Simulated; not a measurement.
# PbRu, revPBE with spin-orbit coupling: a self-consistent calculation at fixed positions

Program: an electronic-structure code (development build), plane waves with its own PAW datasets. The cell is a known structure type with other elements put in, at an estimated volume. It was generated, and needn't be a real material.

## Input

Lengths are in Å, energies in eV and positions fractional. Keys for the starting density, mixing and convergence are left out.

```yaml
crystal:
  lattice:
    - [0.0, 2.84505, 2.84505]
    - [2.84505, 0.0, 2.84505]
    - [2.84505, 2.84505, 0.0]
  atoms:
    - { symbol: Pb, position: [0.0, 0.0, 0.0] }
    - { symbol: Ru, position: [0.5, 0.5, 0.5], spin: 2, spin_axis: [0.70711, 0.70711, 0.0] }
kpoints:
  mp_grid: { grid: [6, 6, 6], shift: [0.0, 0.0, 0.0] }
magnetization:
  noncollinear: true
  spin_orbit: true
scf:
  occupations: { method: methfessel_paxton, width: 0.1751 }
hamiltonian:
  pseudopotentials: { kind: paw_fr }
  xc: revpbe
basis:
  ecutwfc: 420
```

## Result

- Free energy: -17839.6303 eV per cell, -8919.8151 eV per atom (its zero depends on the PAW datasets)
- Energy extrapolated to zero smearing: -17839.6306 eV per cell
- Valence electrons: 30
- k-points at the start of the run: 46
- Spin: spinor wavefunctions, with every site's spin moment under 0.01 μB

Electrons near each atom are the smooth valence density's integral over a sphere (radii in Å: Pb 1.40, Ru 1.40). The spheres may overlap, only waves up to 11 Å⁻¹ are summed, and the values aren't ionic charges.

| Atom | Electrons |
|---|---|
| Pb 1 | 12.14 |
| Ru 2 | 14.92 |

Long-wave Fourier components of the smooth valence density, as its integral over the cell times exp(-iG·r), in electrons:

| h k l | d, Å | Re | Im |
|---|---|---|---|
| 0 0 1 | 3.285 | -2.29 | 0.00 |
| 0 1 0 | 3.285 | -2.29 | 0.00 |
| 1 0 0 | 3.285 | -2.29 | 0.00 |
| 1 1 1 | 3.285 | -2.29 | 0.00 |
| 0 1 1 | 2.845 | 16.2 | 0.00 |
| 1 0 1 | 2.845 | 16.2 | 0.00 |
| 1 1 0 | 2.845 | 16.2 | 0.00 |
| 0 1 -1 | 2.012 | 10.2 | 0.00 |
| 1 0 -1 | 2.012 | 10.2 | 0.00 |
| 1 1 2 | 2.012 | 10.2 | 0.00 |
| 1 2 1 | 2.012 | 10.2 | 0.00 |
| 1 -1 0 | 2.012 | 10.2 | 0.00 |
| 2 1 1 | 2.012 | 10.2 | 0.00 |
| 1 1 -1 | 1.716 | -1.22 | 0.00 |

This state isn't known to be the ground state.
